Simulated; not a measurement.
# Hg4In4, r2SCAN: a self-consistent calculation at fixed positions

Program: an electronic-structure code (development build), plane waves with its own PAW datasets. The cell is strained, with displaced atoms. It was generated, and needn't be a real material.

## Input

Lengths are in Å, energies in eV and positions fractional. Keys for the starting density, mixing and convergence are left out.

```yaml
crystal:
  lattice:
    - [3.499728, 4.04842, 4.253301]
    - [-3.632071, 4.141619, 4.273599]
    - [0.014541, -2.048257, 4.264159]
  atoms:
    - { symbol: Hg, position: [0.915565, 0.985644, 0.931819] }
    - { symbol: Hg, position: [0.956708, 0.492421, 0.51491] }
    - { symbol: Hg, position: [0.484678, 0.995152, 0.543013] }
    - { symbol: Hg, position: [0.507977, 0.444329, 0.043664] }
    - { symbol: In, position: [0.279899, 0.221482, 0.983192] }
    - { symbol: In, position: [0.207748, 0.779223, 0.491537] }
    - { symbol: In, position: [0.778481, 0.2467, 0.567579] }
    - { symbol: In, position: [0.754569, 0.809683, 0.88075] }
kpoints:
  mp_grid: { grid: [3, 3, 4], shift: [0.0, 0.5, 0.0] }
magnetization:
  spin_polarized: false
scf:
  occupations: { method: fermi_dirac, width: 0.0372 }
  lower_state_search: "off"
hamiltonian:
  pseudopotentials: { kind: paw }
  xc: r2scan
basis:
  ecutwfc: 500
```

## Result

- Free energy: -77750.0063 eV per cell, -9718.7508 eV per atom (its zero depends on the PAW datasets)
- Energy extrapolated to zero smearing: -77749.9968 eV per cell
- Valence electrons: 132
- k-points at the start of the run: 19
- Spin: not polarised

Electrons near each atom are the smooth valence density's integral over a sphere (radii in Å: Hg 1.40, In 1.40). The spheres may overlap, only waves up to 11 Å⁻¹ are summed, and the values aren't ionic charges.

| Atom | Electrons |
|---|---|
| Hg 1 | 19.46 |
| Hg 2 | 18.76 |
| Hg 3 | 18.81 |
| Hg 4 | 18.67 |
| In 5 | 11.49 |
| In 6 | 11.45 |
| In 7 | 12.10 |
| In 8 | 12.29 |

Long-wave Fourier components of the smooth valence density, as the integral over the cell of the density times exp(-iG·r), in electrons:

| h k l | d, Å | Re | Im |
|---|---|---|---|
| 0 1 0 | 6.067 | 9.24 | -5.53 |
| 1 0 0 | 5.925 | 0.12 | 13.1 |
| 1 1 0 | 5.536 | -2.28 | 11.0 |
| 0 0 1 | 4.431 | -3.20 | 19.2 |
| 1 1 1 | 4.264 | 17.8 | 15.0 |
| 1 0 1 | 3.947 | -20.6 | 10.7 |
| 0 1 1 | 3.929 | 0.11 | 8.27 |
| 1 -1 0 | 3.565 | -2.18 | -5.75 |
| 1 2 0 | 3.313 | -8.75 | 5.64 |
| 0 1 -1 | 3.307 | 4.75 | -19.7 |
| 1 0 -1 | 3.250 | 3.81 | -3.55 |
| 2 1 0 | 3.243 | -2.00 | 4.97 |
| 1 2 1 | 3.160 | -4.89 | 0.55 |
| 2 1 1 | 3.128 | -20.0 | 21.9 |

This state isn't known to be the ground state.
